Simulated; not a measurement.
# Sb4Ga3, PBE with spin-orbit coupling: a self-consistent calculation at fixed positions

Program: an electronic-structure code (development build), plane waves with its own PAW datasets. The cell is a crystal's, with a point defect. It was generated, and needn't be a real material.

## Input

Lengths are in Å, energies in eV and positions fractional. Keys for the starting density, mixing and convergence are left out.

```yaml
crystal:
  lattice:
    - [4.212108, 0.02927, 0.059667]
    - [-2.080705, 3.556662, -0.026831]
    - [-1.910431, 1.186669, 12.86168]
  atoms:
    - { symbol: Sb, position: [0.704338, 0.225897, 0.123027] }
    - { symbol: Sb, position: [0.216263, 0.668785, 0.851488] }
    - { symbol: Ga, position: [0.166695, 0.788097, 0.430566] }
    - { symbol: Sb, position: [0.910869, 0.015066, 0.522828] }
    - { symbol: Ga, position: [0.984869, 0.040988, 0.014894] }
    - { symbol: Sb, position: [0.466211, 0.549118, 0.259429] }
    - { symbol: Ga, position: [0.565673, 0.365795, 0.716378] }
kpoints:
  mp_grid: { grid: [5, 5, 2], shift: [0.5, 0.5, 0.5] }
magnetization:
  noncollinear: true
  spin_orbit: true
scf:
  occupations: { method: fermi_dirac }
hamiltonian:
  pseudopotentials: { kind: paw_fr }
  xc: pbe
basis:
  ecutwfc: 420
```

## Result

- Free energy: -37294.5272 eV per cell, -5327.7896 eV per atom (its zero depends on the PAW datasets)
- Energy extrapolated to zero smearing: -37294.4600 eV per cell
- Valence electrons: 99
- k-points at the start of the run: 25
- Spin: spinor wavefunctions, with every site's spin moment under 0.01 μB

Electrons near each atom are the smooth valence density's integral over a sphere (radii in Å: Sb 1.40, Ga 1.40). The spheres may overlap, only waves up to 11 Å⁻¹ are summed, and the values aren't ionic charges.

| Atom | Electrons |
|---|---|
| Sb 1 | 13.22 |
| Sb 2 | 12.95 |
| Ga 3 | 12.08 |
| Sb 4 | 13.16 |
| Ga 5 | 11.97 |
| Sb 6 | 13.01 |
| Ga 7 | 11.66 |

Long-wave Fourier components of the smooth valence density, as its integral over the cell times exp(-iG·r), in electrons:

| h k l | d, Å | Re | Im |
|---|---|---|---|
| 0 0 1 | 12.887 | 2.26 | -4.98 |
| 0 0 2 | 6.443 | 4.53 | -0.66 |
| 0 0 3 | 4.295 | -12.8 | -10.4 |
| 1 0 0 | 3.642 | 3.78 | -0.60 |
| 1 -1 -1 | 3.582 | -13.8 | 9.12 |
| 1 0 -1 | 3.570 | -5.89 | 0.80 |
| 1 -1 0 | 3.559 | 2.26 | -0.01 |
| 0 1 0 | 3.555 | 2.39 | 0.63 |
| 0 1 1 | 3.513 | -2.22 | -13.0 |
| 1 0 1 | 3.443 | 2.85 | 6.44 |
| 1 -1 -2 | 3.352 | 4.12 | 15.9 |
| 0 1 -1 | 3.348 | -2.52 | -8.18 |
| 1 -1 1 | 3.298 | 1.40 | 2.87 |
| 1 0 -2 | 3.268 | 8.82 | -4.76 |

This state isn't known to be the ground state.
